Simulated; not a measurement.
# AuCrSe2, a composed functional: a self-consistent calculation at fixed positions

Program: an electronic-structure code (development build), plane waves with its own PAW datasets. The cell is a known structure type with other elements put in, then strained and with its atoms displaced. It was generated, and needn't be a real material.

## Input

Lengths are in Å, energies in eV and positions fractional. Keys for the starting density, mixing and convergence are left out.

```yaml
crystal:
  lattice:
    - [1.827956, 3.166746, 0.02282]
    - [-1.74778, 3.120457, -0.026805]
    - [-1.672551, 1.019991, 7.397946]
  atoms:
    - { symbol: Au, position: [0.826558, 0.345935, 0.51076] }
    - { symbol: Cr, position: [0.302967, 0.365425, 0.999099] }
    - { symbol: Se, position: [0.954953, 0.107823, 0.815439] }
    - { symbol: Se, position: [0.754769, 0.508306, 0.188762] }
kpoints:
  mp_grid: { grid: [6, 6, 3], shift: [0.5, 0.5, 0.5] }
magnetization:
  spin_polarized: false
scf:
  occupations: { method: gaussian, width: 0.0125 }
  lower_state_search: "off"
hamiltonian:
  pseudopotentials: { kind: paw }
  xc: { exchange: r2scan, correlation: pbe }
basis:
  ecutwfc: 500
```

## Result

- Free energy: -27499.1816 eV per cell, -6874.7954 eV per atom (its zero depends on the PAW datasets)
- Energy extrapolated to zero smearing: -27499.1814 eV per cell
- Valence electrons: 65
- k-points at the start of the run: 54
- Spin: not polarised

Electrons near each atom are the smooth valence density's integral over a sphere (radii in Å: Au 1.40, Cr 1.40, Se 1.40). The spheres may overlap, only waves up to 11 Å⁻¹ are summed, and the values aren't ionic charges.

| Atom | Electrons |
|---|---|
| Au 1 | 17.99 |
| Cr 2 | 13.44 |
| Se 3 | 15.42 |
| Se 4 | 15.28 |

Long-wave Fourier components of the smooth valence density, as its integral over the cell times exp(-iG·r), in electrons:

| h k l | d, Å | Re | Im |
|---|---|---|---|
| 0 0 1 | 7.421 | 7.04 | 1.10 |
| 0 0 2 | 3.711 | 7.02 | -1.30 |
| 1 0 0 | 3.121 | 13.5 | 15.9 |
| 1 1 0 | 3.113 | 10.3 | -17.7 |
| 0 1 1 | 3.034 | 7.20 | 17.6 |
| 1 1 1 | 3.023 | -12.0 | 23.2 |
| 1 0 -1 | 3.005 | -10.8 | -23.6 |
| 0 1 0 | 2.981 | -15.2 | -22.8 |
| 1 0 1 | 2.764 | 2.49 | -3.84 |
| 1 1 -1 | 2.739 | -0.63 | 1.98 |
| 0 1 2 | 2.663 | -5.84 | 2.39 |
| 1 1 2 | 2.566 | -10.2 | 14.3 |
| 0 1 -1 | 2.559 | -7.17 | -15.7 |
| 1 0 -2 | 2.539 | -10.6 | -13.7 |

This state isn't known to be the ground state.
